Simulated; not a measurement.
# Tb3Mn3SiGa2, PBE: a self-consistent calculation at fixed positions

Program: an electronic-structure code (development build), plane waves with its own PAW datasets. The cell is strained, with displaced atoms. It was generated, and needn't be a real material.

## Input

Lengths are in Å, energies in eV and positions fractional. Keys for the starting density, mixing and convergence are left out.

```yaml
crystal:
  lattice:
    - [7.020902, 0.019795, -0.008008]
    - [-3.493308, 5.898133, -0.05745]
    - [-0.004896, -0.043388, 4.20362]
  atoms:
    - { symbol: Tb, position: [0.524103, 0.957009, 0.474841] }
    - { symbol: Tb, position: [0.412201, 0.386741, 0.527392] }
    - { symbol: Tb, position: [0.014278, 0.559327, 0.469134] }
    - { symbol: Mn, position: [0.249086, 0.99102, 0.97759] }
    - { symbol: Mn, position: [0.755614, 0.764066, 0.04102] }
    - { symbol: Mn, position: [0.015571, 0.254089, 0.944713] }
    - { symbol: Si, position: [0.013277, 0.020474, 0.489102] }
    - { symbol: Ga, position: [0.338078, 0.682985, 0.062915] }
    - { symbol: Ga, position: [0.692718, 0.351016, 0.989943] }
kpoints:
  mp_grid: { grid: [3, 3, 4], shift: [0.5, 0.0, 0.0] }
magnetization:
  spin_polarized: false
scf:
  occupations: { method: fermi_dirac }
  lower_state_search: "off"
hamiltonian:
  pseudopotentials: { kind: paw }
  xc: pbe
basis:
  ecutwfc: 420
```

## Result

- Free energy: -49712.6151 eV per cell, -5523.6239 eV per atom (its zero depends on the PAW datasets)
- Energy extrapolated to zero smearing: -49711.3985 eV per cell
- Valence electrons: 132
- k-points at the start of the run: 19
- Spin: not polarised

Electrons near each atom are the smooth valence density's integral over a sphere (radii in Å: Tb 1.40, Mn 1.40, Si 1.40, Ga 1.40). The spheres may overlap, only waves up to 11 Å⁻¹ are summed, and the values aren't ionic charges.

| Atom | Electrons |
|---|---|
| Tb 1 | 17.07 |
| Tb 2 | 16.97 |
| Tb 3 | 17.01 |
| Mn 4 | 14.33 |
| Mn 5 | 14.23 |
| Mn 6 | 14.36 |
| Si 7 | 3.32 |
| Ga 8 | 12.51 |
| Ga 9 | 12.17 |

Long-wave Fourier components of the smooth valence density, as its integral over the cell times exp(-iG·r), in electrons:

| h k l | d, Å | Re | Im |
|---|---|---|---|
| 1 0 0 | 6.051 | -7.16 | -8.24 |
| 1 -1 0 | 6.021 | -10.7 | 0.23 |
| 0 1 0 | 5.907 | -6.29 | 1.23 |
| 0 0 1 | 4.203 | 11.5 | -3.42 |
| 2 -1 0 | 3.510 | -2.39 | 6.86 |
| 1 0 -1 | 3.472 | 9.77 | 3.07 |
| 1 -1 1 | 3.460 | 12.3 | 4.97 |
| 0 1 -1 | 3.459 | -3.66 | 0.76 |
| 1 1 0 | 3.443 | -11.7 | -8.93 |
| 1 -1 -1 | 3.432 | 8.18 | -5.87 |
| 1 0 1 | 3.432 | 14.2 | 9.23 |
| 1 -2 0 | 3.426 | 2.02 | 6.59 |
| 0 1 1 | 3.392 | 23.3 | 2.74 |
| 2 0 0 | 3.025 | 7.40 | 5.47 |

This state isn't known to be the ground state.
